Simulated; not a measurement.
# Sr2Ni2O4, PBE: a self-consistent calculation at fixed positions

Program: an electronic-structure code (development build), plane waves with its own PAW datasets. The cell matches entry 2002309 of the Crystallography Open Database, at 1.040 times its volume per atom.

## Input

Lengths are in Å, energies in eV and positions fractional. Keys for the starting density, mixing and convergence are left out.

```yaml
crystal:
  lattice:
    - [3.627589, 0.0, 0.0]
    - [1.813795, -8.287435, 0.0]
    - [0.0, 0.0, -3.965934]
  atoms:
    - { symbol: Sr, position: [0.331, 0.338, 0.75] }
    - { symbol: Sr, position: [0.669, 0.662, 0.25] }
    - { symbol: Ni, position: [0.061, 0.878, 0.75] }
    - { symbol: Ni, position: [0.939, 0.122, 0.25] }
    - { symbol: O, position: [0.945, 0.11, 0.75] }
    - { symbol: O, position: [0.055, 0.89, 0.25] }
    - { symbol: O, position: [0.181, 0.638, 0.75] }
    - { symbol: O, position: [0.819, 0.362, 0.25] }
kpoints:
  mp_grid: { grid: [5, 2, 5], shift: [0.5, 0.0, 0.5] }
magnetization:
  spin_polarized: false
scf:
  occupations: { method: gaussian, width: 0.065 }
  lower_state_search: "off"
hamiltonian:
  pseudopotentials: { kind: paw }
  xc: pbe
basis:
  ecutwfc: 420
```

## Result

- Free energy: -21041.5630 eV per cell, -2630.1954 eV per atom (its zero depends on the PAW datasets)
- Energy extrapolated to zero smearing: -21041.5499 eV per cell
- Valence electrons: 80
- k-points at the start of the run: 18
- Spin: not polarised

Electrons near each atom are the smooth valence density's integral over a sphere (radii in Å: Sr 1.40, Ni 1.38, O 0.95). The spheres may overlap, only waves up to 11 Å⁻¹ are summed, and the values aren't ionic charges.

| Atom | Electrons |
|---|---|
| Sr 1 | 8.12 |
| Sr 2 | 8.12 |
| Ni 3 | 17.89 |
| Ni 4 | 17.89 |
| O 5 | 5.64 |
| O 6 | 5.64 |
| O 7 | 5.60 |
| O 8 | 5.60 |

Long-wave Fourier components of the smooth valence density, as its integral over the cell times exp(-iG·r), in electrons:

| h k l | d, Å | Re | Im |
|---|---|---|---|
| 0 1 0 | 8.287 | 17.0 | 0.00 |
| 0 2 0 | 4.144 | -4.34 | 0.00 |
| 0 1 1 | 3.577 | -12.0 | 0.00 |
| 0 1 -1 | 3.577 | 12.0 | 0.00 |
| 1 1 0 | 3.544 | 34.7 | 0.00 |
| 1 0 0 | 3.544 | 34.7 | 0.00 |
| 1 2 0 | 3.032 | 16.2 | 0.00 |
| 1 -1 0 | 3.032 | 16.2 | 0.00 |
| 0 2 1 | 2.865 | -17.1 | 0.00 |
| 0 2 -1 | 2.865 | 17.1 | 0.00 |
| 0 3 0 | 2.763 | -5.65 | 0.00 |
| 1 1 1 | 2.643 | -21.1 | 0.00 |
| 1 1 -1 | 2.643 | 21.1 | 0.00 |
| 1 0 1 | 2.643 | 21.1 | 0.00 |

This state isn't known to be the ground state.
